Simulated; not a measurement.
# Rh4Fe3, PBEsol: a self-consistent calculation at fixed positions

Program: an electronic-structure code (development build), plane waves with its own PAW datasets. The cell is a crystal's, with a point defect. It was generated, and needn't be a real material.

## Input

Lengths are in Å, energies in eV and positions fractional. Keys for the starting density, mixing and convergence are left out.

```yaml
crystal:
  lattice:
    - [1.412007, 4.133591, -3.464964]
    - [-4.214881, 0.756072, 3.389931]
    - [1.391666, 0.756533, 3.373451]
  atoms:
    - { symbol: Rh, position: [0.989633, 0.993316, 0.022294] }
    - { symbol: Rh, position: [0.499485, 0.508775, 0.013103] }
    - { symbol: Rh, position: [0.495767, 0.010788, 0.501222] }
    - { symbol: Rh, position: [0.000488, 0.499047, 0.49268] }
    - { symbol: Fe, position: [0.24614, 0.236557, 0.510889] }
    - { symbol: Fe, position: [0.764921, 0.251411, 0.00352] }
    - { symbol: Fe, position: [0.262819, 0.744956, 0.018255] }
kpoints:
  mp_grid: { grid: [4, 4, 5], shift: [0.5, 0.0, 0.0] }
magnetization:
  spin_polarized: false
scf:
  occupations: { method: fermi_dirac, width: 0.0404 }
  lower_state_search: "off"
hamiltonian:
  pseudopotentials: { kind: paw }
  xc: pbesol
basis:
  ecutwfc: 420
```

## Result

- Free energy: -38695.3487 eV per cell, -5527.9070 eV per atom (its zero depends on the PAW datasets)
- Energy extrapolated to zero smearing: -38695.2979 eV per cell
- Valence electrons: 116
- k-points at the start of the run: 40
- Spin: not polarised

Electrons near each atom are the smooth valence density's integral over a sphere (radii in Å: Rh 1.40, Fe 1.40). The spheres may overlap, only waves up to 11 Å⁻¹ are summed, and the values aren't ionic charges.

| Atom | Electrons |
|---|---|
| Rh 1 | 16.53 |
| Rh 2 | 16.49 |
| Rh 3 | 16.72 |
| Rh 4 | 16.70 |
| Fe 5 | 16.52 |
| Fe 6 | 16.53 |
| Fe 7 | 16.50 |

Long-wave Fourier components of the smooth valence density, as its integral over the cell times exp(-iG·r), in electrons:

| h k l | d, Å | Re | Im |
|---|---|---|---|
| 1 0 0 | 4.790 | 0.49 | -13.4 |
| 0 1 0 | 4.717 | 0.57 | -13.4 |
| 1 -1 0 | 4.426 | -13.3 | 1.80 |
| 0 0 1 | 3.476 | 12.1 | -3.94 |
| 1 -1 -1 | 3.390 | 9.85 | 4.75 |
| 1 0 -1 | 3.139 | -0.03 | 13.8 |
| 0 1 1 | 3.075 | 0.48 | 13.3 |
| 1 1 0 | 2.817 | 10.9 | -1.93 |
| 2 -1 0 | 2.632 | -0.33 | -9.02 |
| 1 -2 0 | 2.596 | 2.38 | 7.34 |
| 0 1 -1 | 2.585 | -3.08 | 11.7 |
| 1 0 1 | 2.572 | -0.35 | 10.2 |
| 2 -1 -1 | 2.536 | -1.21 | 9.27 |
| 1 -2 -1 | 2.481 | -1.04 | -8.52 |

This state isn't known to be the ground state.
